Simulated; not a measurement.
# OHCl, r2SCAN: a self-consistent calculation at fixed positions

Program: an electronic-structure code (development build), plane waves with its own PAW datasets. The system is an isolated atom, molecule or cluster in a periodic box.

## Input

Lengths are in Å, energies in eV and positions fractional. Keys for the starting density, mixing and convergence are left out.

```yaml
crystal:
  lattice:
    - [12.46532, 0.0, 0.0]
    - [0.0, 13.312723, 0.0]
    - [0.0, 0.0, 13.81272]
  atoms:
    - { symbol: O, position: [0.509524673, 0.449410817, 0.497397113] }
    - { symbol: H, position: [0.520037858, 0.47881399, 0.433142918] }
    - { symbol: Cl, position: [0.479962142, 0.550589183, 0.566857082] }
kpoints:
  mp_grid: { grid: [1, 1, 1], shift: [0.0, 0.0, 0.0] }
magnetization:
  spin_polarized: false
scf:
  occupations: { method: fixed }
  lower_state_search: "off"
hamiltonian:
  pseudopotentials: { kind: paw }
  xc: r2scan
basis:
  ecutwfc: 500
```

## Result

- Free energy: -1666.1786 eV per cell, -555.3929 eV per atom (its zero depends on the PAW datasets)
- Valence electrons: 14
- k-points at the start of the run: 1
- Spin: not polarised

Electrons near each atom are the smooth valence density's integral over a sphere (radii in Å: O 0.95, H 0.66, Cl 1.28). The spheres may overlap, only waves up to 11 Å⁻¹ are summed, and the values aren't ionic charges.

| Atom | Electrons |
|---|---|
| O 1 | 5.81 |
| H 2 | 1.02 |
| Cl 3 | 6.38 |

Long-wave Fourier components of the smooth valence density, as its integral over the cell times exp(-iG·r), in electrons:

| h k l | d, Å | Re | Im |
|---|---|---|---|
| 0 0 1 | 13.813 | -13.0 | 2.39 |
| 0 1 0 | 13.313 | -12.9 | 0.09 |
| 1 0 0 | 12.465 | -13.5 | -0.39 |
| 0 1 1 | 9.585 | 11.1 | -2.07 |
| 0 1 -1 | 9.585 | 12.9 | 2.29 |
| 1 0 1 | 9.254 | 12.9 | -1.95 |
| 1 0 -1 | 9.254 | 12.2 | 2.56 |
| 1 1 0 | 9.099 | 12.8 | 0.32 |
| 1 -1 0 | 9.099 | 12.1 | 0.38 |
| 1 1 1 | 7.599 | -11.4 | 1.71 |
| 1 1 -1 | 7.599 | -12.4 | -2.57 |
| 1 -1 1 | 7.599 | -12.4 | 1.86 |
| 1 -1 -1 | 7.599 | -10.1 | -2.09 |
| 0 0 2 | 6.906 | 10.4 | -3.86 |

This state isn't known to be the ground state.
